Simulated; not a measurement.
# In2Se4Bi2, PBE: a self-consistent calculation at fixed positions

Program: an electronic-structure code (development build), plane waves with its own PAW datasets. The cell is a known structure type with other elements put in, then strained and with its atoms displaced. It was generated, and needn't be a real material.

## Input

Lengths are in Å, energies in eV and positions fractional. Keys for the starting density, mixing and convergence are left out.

```yaml
crystal:
  lattice:
    - [-3.973048, 3.923826, 3.323767]
    - [3.947714, -3.942109, 3.315447]
    - [3.947065, 3.916127, -3.345344]
  atoms:
    - { symbol: In, position: [0.758619, 0.256221, 0.499614] }
    - { symbol: In, position: [0.24369, 0.741743, 0.492312] }
    - { symbol: Se, position: [0.661343, 0.177555, 0.852508] }
    - { symbol: Se, position: [0.168368, 0.32104, 0.491865] }
    - { symbol: Se, position: [0.317307, 0.8177, 0.15894] }
    - { symbol: Se, position: [0.824123, 0.680973, 0.510207] }
    - { symbol: Bi, position: [0.254197, 0.259773, 0.017124] }
    - { symbol: Bi, position: [0.755932, 0.743963, 0.999117] }
kpoints:
  mp_grid: { grid: [4, 4, 3], shift: [0.5, 0.0, 0.0] }
magnetization:
  spin_polarized: false
scf:
  occupations: { method: fermi_dirac }
  lower_state_search: "off"
hamiltonian:
  pseudopotentials: { kind: paw }
  xc: pbe
basis:
  ecutwfc: 420
```

## Result

- Free energy: -57865.8773 eV per cell, -7233.2347 eV per atom (its zero depends on the PAW datasets)
- Energy extrapolated to zero smearing: -57865.8118 eV per cell
- Valence electrons: 120
- k-points at the start of the run: 24
- Spin: not polarised

Electrons near each atom are the smooth valence density's integral over a sphere (radii in Å: In 1.40, Se 1.40, Bi 1.40). The spheres may overlap, only waves up to 11 Å⁻¹ are summed, and the values aren't ionic charges.

| Atom | Electrons |
|---|---|
| In 1 | 11.60 |
| In 2 | 11.66 |
| Se 3 | 15.01 |
| Se 4 | 15.07 |
| Se 5 | 15.07 |
| Se 6 | 15.03 |
| Bi 7 | 12.64 |
| Bi 8 | 12.64 |

Long-wave Fourier components of the smooth valence density, as its integral over the cell times exp(-iG·r), in electrons:

| h k l | d, Å | Re | Im |
|---|---|---|---|
| 1 -1 0 | 5.581 | -8.60 | -1.16 |
| 0 0 1 | 5.544 | -9.39 | -2.15 |
| 1 0 -1 | 5.100 | 1.90 | 0.99 |
| 0 1 -1 | 5.080 | 0.04 | -0.71 |
| 0 1 0 | 5.062 | -2.07 | 0.25 |
| 1 0 0 | 5.053 | 1.10 | -0.57 |
| 1 -1 -1 | 3.947 | 6.67 | -2.02 |
| 1 -1 1 | 3.920 | 11.0 | -1.73 |
| 1 1 -1 | 3.320 | 12.7 | 3.58 |
| 2 -1 -1 | 3.126 | -28.6 | -2.77 |
| 1 0 -2 | 3.119 | 32.1 | 3.50 |
| 1 -2 0 | 3.115 | -31.4 | -1.11 |
| 1 -2 1 | 3.112 | 33.0 | 0.71 |
| 2 -1 0 | 3.108 | 33.6 | 2.53 |

This state isn't known to be the ground state.
